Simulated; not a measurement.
# Al2Ru2, r2SCAN: a self-consistent calculation at fixed positions

Program: an electronic-structure code (development build), plane waves with its own PAW datasets. The cell is a crystal's, with a point defect. It was generated, and needn't be a real material.

## Input

Lengths are in Å, energies in eV and positions fractional. Keys for the starting density, mixing and convergence are left out.

```yaml
crystal:
  lattice:
    - [5.955085, -0.051522, -0.002619]
    - [-0.025761, 2.974337, 0.001135]
    - [-0.00131, 0.001135, 2.950971]
  atoms:
    - { symbol: Al, position: [0.255796, 0.508038, 0.501139] }
    - { symbol: Ru, position: [0.751813, 0.510982, 0.501504] }
    - { symbol: Ru, position: [0.000539, 0.01169, 0.99964] }
    - { symbol: Al, position: [0.502104, 0.006705, 0.989236] }
kpoints:
  mp_grid: { grid: [3, 6, 6], shift: [0.0, 0.0, 0.0] }
magnetization:
  spin_polarized: false
scf:
  occupations: { method: methfessel_paxton, width: 0.011 }
  lower_state_search: "off"
hamiltonian:
  pseudopotentials: { kind: paw }
  xc: r2scan
basis:
  ecutwfc: 500
```

## Result

- Free energy: -12862.7664 eV per cell, -3215.6916 eV per atom (its zero depends on the PAW datasets)
- Energy extrapolated to zero smearing: -12862.7664 eV per cell
- Valence electrons: 38
- k-points at the start of the run: 56
- Spin: not polarised

Electrons near each atom are the smooth valence density's integral over a sphere (radii in Å: Al 1.40, Ru 1.40). The spheres may overlap, only waves up to 11 Å⁻¹ are summed, and the values aren't ionic charges.

| Atom | Electrons |
|---|---|
| Al 1 | 2.65 |
| Ru 2 | 15.52 |
| Ru 3 | 15.50 |
| Al 4 | 2.69 |

Long-wave Fourier components of the smooth valence density, as its integral over the cell times exp(-iG·r), in electrons:

| h k l | d, Å | Re | Im |
|---|---|---|---|
| 1 0 0 | 5.954 | 12.0 | 11.9 |
| 0 1 0 | 2.974 | 0.00 | -0.04 |
| 0 0 1 | 2.951 | 0.00 | 0.16 |
| 1 -1 0 | 2.679 | 8.84 | -7.76 |
| 1 0 -1 | 2.645 | 8.27 | -8.30 |
| 1 0 1 | 2.643 | 8.11 | -8.30 |
| 1 1 0 | 2.642 | 7.58 | -8.89 |
| 2 -1 0 | 2.123 | 12.4 | 0.71 |
| 2 0 -1 | 2.097 | 12.1 | -0.12 |
| 0 1 1 | 2.095 | 12.1 | -0.92 |
| 2 0 1 | 2.095 | 12.1 | -0.22 |
| 0 1 -1 | 2.094 | 12.1 | -0.82 |
| 2 1 0 | 2.086 | 12.0 | -1.03 |
| 3 0 0 | 1.985 | 5.54 | -5.80 |

This state isn't known to be the ground state.
